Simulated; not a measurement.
# Pt4Si4Tm2, r2SCAN: a self-consistent calculation at fixed positions

Program: an electronic-structure code (development build), plane waves with its own PAW datasets. The cell is a slab in vacuum. It was generated, and needn't be a real material.

## Input

Lengths are in Å, energies in eV and positions fractional. Keys for the starting density, mixing and convergence are left out.

```yaml
crystal:
  lattice:
    - [4.208058, 0.0, 0.0]
    - [0.014709, 4.136881, 0.0]
    - [0.0, 0.0, 25.89584607]
  atoms:
    - { symbol: Pt, position: [0.211695, 0.680423, 0.4764015] }
    - { symbol: Pt, position: [0.751807, 0.196283, 0.66876671] }
    - { symbol: Pt, position: [0.729094, 0.200303, 0.474721] }
    - { symbol: Pt, position: [0.227726, 0.673603, 0.67176203] }
    - { symbol: Si, position: [0.701804, 0.690245, 0.42874318] }
    - { symbol: Si, position: [0.237684, 0.197738, 0.6244943] }
    - { symbol: Si, position: [0.701808, 0.674131, 0.32823797] }
    - { symbol: Si, position: [0.229893, 0.180348, 0.52672483] }
    - { symbol: Tm, position: [0.211408, 0.186481, 0.37729711] }
    - { symbol: Tm, position: [0.735274, 0.691003, 0.57122628] }
kpoints:
  mp_grid: { grid: [4, 4, 1], shift: [0.0, 0.5, 0.0] }
magnetization:
  spin_polarized: false
scf:
  occupations: { method: gaussian, width: 0.281 }
  lower_state_search: standard
hamiltonian:
  pseudopotentials: { kind: paw }
  xc: r2scan
efield:
  axis: 3
  dipole_correction: true
  amplitude: 0.191
basis:
  ecutwfc: 500
```

## Result

- Free energy: -78552.7321 eV per cell, -7855.2732 eV per atom (its zero depends on the PAW datasets)
- Energy extrapolated to zero smearing: -78552.3078 eV per cell
- Valence electrons: 134
- k-points at the start of the run: 8
- Spin: not polarised

Electrons near each atom are the smooth valence density's integral over a sphere (radii in Å: Pt 1.40, Si 1.40, Tm 1.40). The spheres may overlap, only waves up to 11 Å⁻¹ are summed, and the values aren't ionic charges.

| Atom | Electrons |
|---|---|
| Pt 1 | 17.28 |
| Pt 2 | 16.98 |
| Pt 3 | 17.28 |
| Pt 4 | 16.96 |
| Si 5 | 3.83 |
| Si 6 | 3.86 |
| Si 7 | 2.91 |
| Si 8 | 3.72 |
| Tm 9 | 20.75 |
| Tm 10 | 20.80 |

Long-wave Fourier components of the smooth valence density, as its integral over the cell times exp(-iG·r), in electrons:

| h k l | d, Å | Re | Im |
|---|---|---|---|
| 0 0 1 | 25.896 | -102 | 18.1 |
| 0 0 2 | 12.948 | 32.9 | -12.9 |
| 0 0 3 | 8.632 | 15.2 | -11.0 |
| 0 0 4 | 6.474 | -15.0 | 26.7 |
| 0 0 5 | 5.179 | -12.2 | -16.7 |
| 0 0 6 | 4.316 | 27.5 | -6.54 |
| 1 0 0 | 4.208 | 5.45 | 0.85 |
| 1 0 1 | 4.154 | -19.4 | -4.75 |
| 1 0 -1 | 4.154 | 12.2 | -2.34 |
| 0 1 0 | 4.137 | -3.13 | -1.16 |
| 0 1 1 | 4.085 | -11.7 | -9.06 |
| 0 1 -1 | 4.085 | 17.8 | 5.95 |
| 1 0 2 | 4.002 | 25.6 | 12.7 |
| 1 0 -2 | 4.002 | -26.5 | 6.39 |

This state isn't known to be the ground state.
